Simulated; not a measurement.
# K2SSe2O6, r2SCAN: a self-consistent calculation at fixed positions

Program: an electronic-structure code (development build), plane waves with its own PAW datasets. The cell is a known structure type with other elements put in, at an estimated volume. It was generated, and needn't be a real material.

## Input

Lengths are in Å, energies in eV and positions fractional. Keys for the starting density, mixing and convergence are left out.

```yaml
crystal:
  lattice:
    - [2.887509, 5.00131, 0.0]
    - [-2.887509, 5.00131, 0.0]
    - [0.0, -3.334207, 6.399657]
  atoms:
    - { symbol: K, position: [0.19504, 0.19504, 0.58512] }
    - { symbol: K, position: [0.80496, 0.80496, 0.41488] }
    - { symbol: S, position: [0.0, 0.0, 0.0] }
    - { symbol: Se, position: [0.62803, 0.62803, 0.88409] }
    - { symbol: Se, position: [0.37197, 0.37197, 0.11591] }
    - { symbol: O, position: [0.74849, 0.27419, 0.77117] }
    - { symbol: O, position: [0.74849, 0.74849, 0.77117] }
    - { symbol: O, position: [0.27419, 0.74849, 0.77117] }
    - { symbol: O, position: [0.25151, 0.72581, 0.22883] }
    - { symbol: O, position: [0.72581, 0.25151, 0.22883] }
    - { symbol: O, position: [0.25151, 0.25151, 0.22883] }
kpoints:
  mp_grid: { grid: [4, 4, 3], shift: [0.0, 0.0, 0.5] }
magnetization:
  spin_polarized: false
scf:
  occupations: { method: gaussian, width: 0.0636 }
  lower_state_search: "off"
hamiltonian:
  pseudopotentials: { kind: paw }
  xc: r2scan
basis:
  ecutwfc: 500
```

## Result

- Free energy: -18351.4072 eV per cell, -1668.3097 eV per atom (its zero depends on the PAW datasets)
- Energy extrapolated to zero smearing: -18351.4064 eV per cell
- Valence electrons: 92
- k-points at the start of the run: 17
- Spin: not polarised

Electrons near each atom are the smooth valence density's integral over a sphere (radii in Å: K 1.40, S 1.32, Se 1.40, O 0.95). The spheres may overlap, only waves up to 11 Å⁻¹ are summed, and the values aren't ionic charges.

| Atom | Electrons |
|---|---|
| K 1 | 7.81 |
| K 2 | 7.81 |
| S 3 | 4.83 |
| Se 4 | 16.47 |
| Se 5 | 16.47 |
| O 6 | 5.67 |
| O 7 | 5.67 |
| O 8 | 5.67 |
| O 9 | 5.67 |
| O 10 | 5.67 |
| O 11 | 5.67 |

Long-wave Fourier components of the smooth valence density, as its integral over the cell times exp(-iG·r), in electrons:

| h k l | d, Å | Re | Im |
|---|---|---|---|
| 0 0 1 | 6.400 | 17.6 | 0.00 |
| 1 1 -1 | 4.840 | -11.4 | 0.00 |
| 0 1 0 | 4.840 | -11.4 | 0.00 |
| 1 0 0 | 4.840 | -11.4 | 0.00 |
| 1 1 0 | 4.435 | 3.17 | 0.00 |
| 0 1 -1 | 4.435 | 3.17 | 0.00 |
| 1 0 -1 | 4.435 | 3.17 | 0.00 |
| 0 1 1 | 3.463 | -27.6 | 0.00 |
| 1 0 1 | 3.463 | -27.6 | 0.00 |
| 1 1 -2 | 3.463 | -27.6 | 0.00 |
| 0 0 2 | 3.200 | -16.4 | 0.00 |
| 0 1 -2 | 3.046 | 29.9 | 0.00 |
| 1 0 -2 | 3.046 | 29.9 | 0.00 |
| 1 1 1 | 3.046 | 29.9 | 0.00 |

This state isn't known to be the ground state.
